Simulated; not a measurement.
# InAg2Tb, r2SCAN: a self-consistent calculation at fixed positions

Program: an electronic-structure code (development build), plane waves with its own PAW datasets. The cell matches entry 1509652 of the Crystallography Open Database, at 0.982 times its volume per atom.

## Input

Lengths are in Å, energies in eV and positions fractional. Keys for the starting density, mixing and convergence are left out.

```yaml
crystal:
  lattice:
    - [0.0, 3.445652, 3.445652]
    - [3.445652, 0.0, 3.445652]
    - [3.445652, 3.445652, 0.0]
  atoms:
    - { symbol: In, position: [0.0, 0.0, 0.0] }
    - { symbol: Ag, position: [0.25, 0.25, 0.25] }
    - { symbol: Ag, position: [0.75, 0.75, 0.75] }
    - { symbol: Tb, position: [0.5, 0.5, 0.5] }
kpoints:
  mp_grid: { grid: [5, 5, 5], shift: [0.0, 0.0, 0.0] }
magnetization:
  spin_polarized: false
scf:
  occupations: { method: fermi_dirac, width: 0.0115 }
  lower_state_search: standard
hamiltonian:
  pseudopotentials: { kind: paw }
  xc: r2scan
basis:
  ecutwfc: 500
```

## Result

- Free energy: -30772.4076 eV per cell, -7693.1019 eV per atom (its zero depends on the PAW datasets)
- Energy extrapolated to zero smearing: -30772.4062 eV per cell
- Valence electrons: 70
- k-points at the start of the run: 63 (the crystal's symmetry wasn't imposed)
- Spin: not polarised

Electrons near each atom are the smooth valence density's integral over a sphere (radii in Å: In 1.40, Ag 1.40, Tb 1.40). The spheres may overlap, only waves up to 11 Å⁻¹ are summed, and the values aren't ionic charges.

| Atom | Electrons |
|---|---|
| In 1 | 11.53 |
| Ag 2 | 18.18 |
| Ag 3 | 18.18 |
| Tb 4 | 16.84 |

Long-wave Fourier components of the smooth valence density, as its integral over the cell times exp(-iG·r), in electrons:

| h k l | d, Å | Re | Im |
|---|---|---|---|
| 0 0 1 | 3.979 | -4.53 | 0.00 |
| 0 1 0 | 3.979 | -4.53 | 0.00 |
| 1 0 0 | 3.979 | -4.53 | 0.00 |
| 1 1 1 | 3.979 | -4.53 | 0.00 |
| 0 1 1 | 3.446 | -6.48 | 0.00 |
| 1 0 1 | 3.446 | -6.48 | 0.00 |
| 1 1 0 | 3.446 | -6.48 | 0.00 |
| 0 1 -1 | 2.436 | 36.8 | 0.00 |
| 1 0 -1 | 2.436 | 36.8 | 0.00 |
| 1 1 2 | 2.436 | 36.8 | 0.00 |
| 1 -1 0 | 2.436 | 36.8 | 0.00 |
| 1 2 1 | 2.436 | 36.8 | 0.00 |
| 2 1 1 | 2.436 | 36.8 | 0.00 |
| 1 1 -1 | 2.078 | -3.10 | 0.00 |

This state isn't known to be the ground state.
